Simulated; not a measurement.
# O2Si4N4, r2SCAN: a self-consistent calculation at fixed positions

Program: an electronic-structure code (development build), plane waves with its own PAW datasets. The cell matches entry 2000185 of the Crystallography Open Database, at 0.975 times its volume per atom.

## Input

Lengths are in Å, energies in eV and positions fractional. Keys for the starting density, mixing and convergence are left out.

```yaml
crystal:
  lattice:
    - [4.399222, 2.723191, 0.0]
    - [4.399222, -2.723191, 0.0]
    - [0.0, 0.0, -4.809131]
  atoms:
    - { symbol: O, position: [0.2127, 0.7873, 0.77] }
    - { symbol: O, position: [0.7873, 0.2127, 0.27] }
    - { symbol: Si, position: [0.3279, 0.0257, 0.7185] }
    - { symbol: Si, position: [0.6721, 0.9743, 0.2185] }
    - { symbol: Si, position: [0.9743, 0.6721, 0.7185] }
    - { symbol: Si, position: [0.0257, 0.3279, 0.2185] }
    - { symbol: "N", position: [0.3419, 0.0961, 0.3733] }
    - { symbol: "N", position: [0.6581, 0.9039, 0.8733] }
    - { symbol: "N", position: [0.9039, 0.6581, 0.3733] }
    - { symbol: "N", position: [0.0961, 0.3419, 0.8733] }
kpoints:
  mp_grid: { grid: [4, 4, 4], shift: [0.0, 0.0, 0.5] }
magnetization:
  spin_polarized: false
scf:
  occupations: { method: fermi_dirac }
  lower_state_search: "off"
hamiltonian:
  pseudopotentials: { kind: paw }
  xc: r2scan
basis:
  ecutwfc: 500
```

## Result

- Free energy: -5245.7135 eV per cell, -524.5713 eV per atom (its zero depends on the PAW datasets)
- Energy extrapolated to zero smearing: -5245.7135 eV per cell
- Valence electrons: 48
- k-points at the start of the run: 14
- Spin: not polarised

Electrons near each atom are the smooth valence density's integral over a sphere (radii in Å: O 0.95, Si 1.40, N 1.02). The spheres may overlap, only waves up to 11 Å⁻¹ are summed, and the values aren't ionic charges.

| Atom | Electrons |
|---|---|
| O 1 | 6.03 |
| O 2 | 6.03 |
| Si 3 | 6.35 |
| Si 4 | 6.35 |
| Si 5 | 6.35 |
| Si 6 | 6.35 |
| N 7 | 5.45 |
| N 8 | 5.45 |
| N 9 | 5.45 |
| N 10 | 5.45 |

Long-wave Fourier components of the smooth valence density, as its integral over the cell times exp(-iG·r), in electrons:

| h k l | d, Å | Re | Im |
|---|---|---|---|
| 0 1 0 | 4.631 | 7.06 | 0.00 |
| 1 0 0 | 4.631 | 7.06 | 0.00 |
| 1 1 0 | 4.399 | -10.1 | 0.00 |
| 0 1 1 | 3.336 | -9.44 | -0.65 |
| 0 1 -1 | 3.336 | 9.44 | -0.65 |
| 1 0 1 | 3.336 | 9.44 | 0.65 |
| 1 0 -1 | 3.336 | -9.44 | 0.65 |
| 1 -1 0 | 2.723 | -8.12 | 0.00 |
| 1 2 0 | 2.582 | -4.30 | 0.00 |
| 2 1 0 | 2.582 | -4.30 | 0.00 |
| 0 0 2 | 2.405 | -9.27 | 13.1 |
| 1 -1 1 | 2.370 | -3.33 | 8.03 |
| 1 -1 -1 | 2.370 | 3.33 | 8.03 |
| 0 2 0 | 2.316 | -6.68 | 0.00 |

This state isn't known to be the ground state.
